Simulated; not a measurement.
# Br3NLi6, PBE: a self-consistent calculation at fixed positions

Program: an electronic-structure code (development build), plane waves with its own PAW datasets. The cell is strained, with displaced atoms. It was generated, and needn't be a real material.

## Input

Lengths are in Å, energies in eV and positions fractional. Keys for the starting density, mixing and convergence are left out.

```yaml
crystal:
  lattice:
    - [-0.039398, 4.496824, 4.564146]
    - [4.443493, 0.004399, 4.520348]
    - [4.480898, 4.490433, -0.033007]
  atoms:
    - { symbol: Br, position: [0.976648, 0.010709, 0.008734] }
    - { symbol: Br, position: [0.751792, 0.750169, 0.771779] }
    - { symbol: Br, position: [0.242774, 0.266684, 0.232364] }
    - { symbol: "N", position: [0.493047, 0.509177, 0.496605] }
    - { symbol: Li, position: [0.298642, 0.68419, 0.339389] }
    - { symbol: Li, position: [0.327035, 0.662688, 0.713611] }
    - { symbol: Li, position: [0.690719, 0.26862, 0.716288] }
    - { symbol: Li, position: [0.691514, 0.303026, 0.342987] }
    - { symbol: Li, position: [0.318977, 0.298384, 0.691814] }
    - { symbol: Li, position: [0.686618, 0.665997, 0.331983] }
kpoints:
  mp_grid: { grid: [4, 4, 4], shift: [0.0, 0.5, 0.5] }
magnetization:
  spin_polarized: false
scf:
  occupations: { method: fermi_dirac }
  lower_state_search: "off"
hamiltonian:
  pseudopotentials: { kind: paw }
  xc: pbe
basis:
  ecutwfc: 420
```

## Result

- Free energy: -9970.0909 eV per cell, -997.0091 eV per atom (its zero depends on the PAW datasets)
- Energy extrapolated to zero smearing: -9970.0909 eV per cell
- Valence electrons: 44
- k-points at the start of the run: 32
- Spin: not polarised

Electrons near each atom are the smooth valence density's integral over a sphere (radii in Å: Br 1.40, N 1.02, Li 1.40). The spheres may overlap, only waves up to 11 Å⁻¹ are summed, and the values aren't ionic charges.

| Atom | Electrons |
|---|---|
| Br 1 | 6.10 |
| Br 2 | 6.05 |
| Br 3 | 6.05 |
| N 4 | 5.19 |
| Li 5 | 3.85 |
| Li 6 | 3.54 |
| Li 7 | 3.08 |
| Li 8 | 3.77 |
| Li 9 | 3.31 |
| Li 10 | 3.80 |

Long-wave Fourier components of the smooth valence density, as its integral over the cell times exp(-iG·r), in electrons:

| h k l | d, Å | Re | Im |
|---|---|---|---|
| 1 0 0 | 5.242 | -4.77 | 0.68 |
| 0 0 1 | 5.232 | -3.85 | 0.36 |
| 1 1 1 | 5.182 | -6.49 | 0.35 |
| 0 1 0 | 5.175 | -5.29 | -0.66 |
| 1 1 0 | 4.558 | 5.76 | 1.42 |
| 1 0 1 | 4.491 | 5.48 | -0.26 |
| 0 1 1 | 4.481 | 5.86 | 0.13 |
| 1 0 -1 | 3.223 | 12.5 | 1.27 |
| 2 1 1 | 3.203 | 12.2 | -0.24 |
| 0 1 -1 | 3.196 | 12.0 | -0.98 |
| 1 -1 0 | 3.173 | 11.7 | 1.81 |
| 1 1 2 | 3.172 | 12.3 | 0.61 |
| 1 2 1 | 3.169 | 12.2 | -0.71 |
| 2 1 0 | 2.756 | -0.65 | 0.42 |

This state isn't known to be the ground state.
